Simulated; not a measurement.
# Bi7Ti4, PBE +U: a self-consistent calculation at fixed positions

Program: an electronic-structure code (development build), plane waves with its own PAW datasets. The cell is a crystal's, with a point defect. It was generated, and needn't be a real material.

## Input

Lengths are in Å, energies in eV and positions fractional. Keys for the starting density, mixing and convergence are left out.

```yaml
crystal:
  lattice:
    - [-5.824001, -0.023889, -0.011642]
    - [2.931677, -0.015575, 9.80066]
    - [2.933372, 5.149046, -0.008746]
  atoms:
    - { symbol: Bi, position: [0.213275, 0.439443, 0.241269] }
    - { symbol: Bi, position: [0.937807, 0.897749, 0.809665] }
    - { symbol: Bi, position: [0.799913, 0.560778, 0.733223] }
    - { symbol: Bi, position: [0.423254, 0.237824, 0.894105] }
    - { symbol: Bi, position: [0.758431, 0.258341, 0.531262] }
    - { symbol: Bi, position: [0.583809, 0.777245, 0.061168] }
    - { symbol: Bi, position: [0.192164, 0.774838, 0.423222] }
    - { symbol: Ti, position: [0.445854, 0.991619, 0.220443] }
    - { symbol: Ti, position: [0.771966, 0.500529, 0.241422] }
    - { symbol: Ti, position: [0.506423, 0.019655, 0.778689] }
    - { symbol: Ti, position: [0.189456, 0.487998, 0.708618] }
kpoints:
  mp_grid: { grid: [4, 2, 4], shift: [0.5, 0.0, 0.0] }
magnetization:
  spin_polarized: false
scf:
  occupations: { method: fermi_dirac }
  lower_state_search: "off"
hamiltonian:
  pseudopotentials: { kind: paw }
  xc: pbe
  hubbard:
    projectors: all-electron-ortho-atomic
    sites: [{ species: Ti, l: d, u_eff: 3.72 }]
basis:
  ecutwfc: 420
```

## Result

- Free energy: -96758.3767 eV per cell, -8796.2161 eV per atom (its zero depends on the PAW datasets)
- Energy extrapolated to zero smearing: -96758.2517 eV per cell
- Valence electrons: 153
- k-points at the start of the run: 16
- Spin: not polarised

Electrons near each atom are the smooth valence density's integral over a sphere (radii in Å: Bi 1.40, Ti 1.40). The spheres may overlap, only waves up to 11 Å⁻¹ are summed, and the values aren't ionic charges.

| Atom | Electrons |
|---|---|
| Bi 1 | 12.94 |
| Bi 2 | 12.96 |
| Bi 3 | 12.98 |
| Bi 4 | 12.97 |
| Bi 5 | 12.98 |
| Bi 6 | 12.96 |
| Bi 7 | 12.96 |
| Ti 8 | 10.79 |
| Ti 9 | 10.84 |
| Ti 10 | 10.78 |
| Ti 11 | 10.88 |

Eigenvalues of the Hubbard occupation matrices (for one spin):

- Ti 8 3d: 0.10 0.14 0.21 0.36 0.62
- Ti 9 3d: 0.15 0.17 0.19 0.34 0.62
- Ti 10 3d: 0.08 0.15 0.20 0.33 0.66
- Ti 11 3d: 0.16 0.16 0.19 0.36 0.60

Long-wave Fourier components of the smooth valence density, as the integral over the cell of the density times exp(-iG·r), in electrons:

| h k l | d, Å | Re | Im |
|---|---|---|---|
| 0 1 0 | 9.795 | -9.94 | 6.46 |
| 0 0 1 | 5.137 | 3.50 | 10.3 |
| 1 -1 -1 | 4.922 | 15.7 | -7.36 |
| 1 0 -1 | 4.921 | -8.88 | -6.57 |
| 0 2 0 | 4.897 | 13.4 | 17.9 |
| 1 -1 0 | 4.896 | -22.4 | -12.3 |
| 1 0 0 | 4.881 | -12.4 | 3.02 |
| 0 1 -1 | 4.560 | 4.54 | -3.11 |
| 0 1 1 | 4.539 | 16.6 | 11.8 |
| 1 -2 -1 | 4.013 | 11.7 | -11.3 |
| 1 1 -1 | 4.010 | -8.75 | 2.78 |
| 1 -2 0 | 4.006 | -3.31 | -12.0 |
| 1 1 0 | 3.982 | -20.9 | 8.28 |
| 0 2 -1 | 3.555 | -5.80 | 0.27 |

This state isn't known to be the ground state.
